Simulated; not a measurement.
# Ni2O8Cr4, PBE +U: a self-consistent calculation at fixed positions

Program: an electronic-structure code (development build), plane waves with its own PAW datasets. The cell matches entry 1536758 of the Crystallography Open Database, at 0.984 times its volume per atom.

## Input

Lengths are in Å, energies in eV and positions fractional. Keys for the starting density, mixing and convergence are left out.

```yaml
crystal:
  lattice:
    - [-2.86454464, 2.86454464, 4.22719262]
    - [2.86454464, -2.86454464, 4.22719262]
    - [2.86454464, 2.86454464, -4.22719262]
  atoms:
    - { symbol: Ni, position: [0.0, 0.0, 0.0], spin: 2.0 }
    - { symbol: Ni, position: [0.75, 0.25, 0.5], spin: 2.0 }
    - { symbol: O, position: [0.631, 0.392, 0.239] }
    - { symbol: O, position: [0.142, 0.403, 0.261] }
    - { symbol: O, position: [0.153, 0.392, 0.761] }
    - { symbol: O, position: [0.142, 0.881, 0.739] }
    - { symbol: O, position: [0.119, 0.858, 0.261] }
    - { symbol: O, position: [0.608, 0.369, 0.761] }
    - { symbol: O, position: [0.597, 0.858, 0.739] }
    - { symbol: O, position: [0.608, 0.847, 0.239] }
    - { symbol: Cr, position: [0.875, 0.625, 0.25], spin: 3.0 }
    - { symbol: Cr, position: [0.375, 0.625, 0.25], spin: 3.0 }
    - { symbol: Cr, position: [0.375, 0.625, 0.75], spin: 3.0 }
    - { symbol: Cr, position: [0.375, 0.125, 0.75], spin: 3.0 }
kpoints:
  mp_grid: { grid: [4, 4, 5], shift: [0.5, 0.5, 0.0] }
magnetization:
  spin_polarized: true
scf:
  occupations: { method: fermi_dirac, width: 0.0208 }
hamiltonian:
  pseudopotentials: { kind: paw }
  xc: pbe
  hubbard:
    projectors: all-electron-ortho-atomic
    sites: [{ species: Cr, l: d, u_eff: 6.28 }]
basis:
  ecutwfc: 420
```

## Result

- Free energy: -29717.8888 eV per cell, -2122.7063 eV per atom (its zero depends on the PAW datasets)
- Energy extrapolated to zero smearing: -29717.8875 eV per cell
- Valence electrons: 140
- k-points at the start of the run: 40 (the crystal's symmetry wasn't imposed)
- Spin: collinear
- Total spin moment of the cell: about 8.0 μB

Electrons near each atom are the smooth valence density's integral over a sphere (radii in Å: Ni 1.38, O 0.95, Cr 1.40). The spheres may overlap, only waves up to 11 Å⁻¹ are summed, and the values aren't ionic charges. The spin moments are the program's own, from other spheres that don't overlap.

| Atom | Electrons | Spin moment, μB |
|---|---|---|
| Ni 1 | 18.01 | -1.48 |
| Ni 2 | 18.01 | -1.48 |
| O 3 | 5.81 | -0.12 |
| O 4 | 5.81 | -0.14 |
| O 5 | 5.81 | -0.14 |
| O 6 | 5.81 | -0.14 |
| O 7 | 5.81 | -0.14 |
| O 8 | 5.81 | -0.14 |
| O 9 | 5.81 | -0.12 |
| O 10 | 5.81 | -0.14 |
| Cr 11 | 14.17 | 2.50 |
| Cr 12 | 14.16 | 2.50 |
| Cr 13 | 14.17 | 2.50 |
| Cr 14 | 14.16 | 2.50 |

Long-wave Fourier components of the smooth valence density, as its integral over the cell times exp(-iG·r), in electrons:

| h k l | d, Å | Re | Im |
|---|---|---|---|
| 0 1 0 | 4.743 | -3.21 | 3.21 |
| 0 1 -1 | 4.743 | -3.22 | -3.21 |
| 1 0 0 | 4.743 | -3.21 | -3.22 |
| 1 0 -1 | 4.743 | -3.21 | 3.21 |
| 0 2 -1 | 2.925 | 27.1 | 0.04 |
| 1 1 0 | 2.925 | 27.1 | -0.03 |
| 1 1 -2 | 2.925 | 27.1 | 0.03 |
| 2 0 -1 | 2.925 | 27.1 | -0.04 |
| 1 -1 1 | 2.865 | 26.4 | -0.06 |
| 1 -1 -1 | 2.865 | 26.5 | 0.00 |
| 1 2 -2 | 2.529 | 21.2 | -21.2 |
| 1 2 -1 | 2.529 | 21.2 | 21.2 |
| 2 1 -2 | 2.529 | 21.2 | 21.2 |
| 2 1 -1 | 2.529 | 21.2 | -21.2 |

This state isn't known to be the ground state.
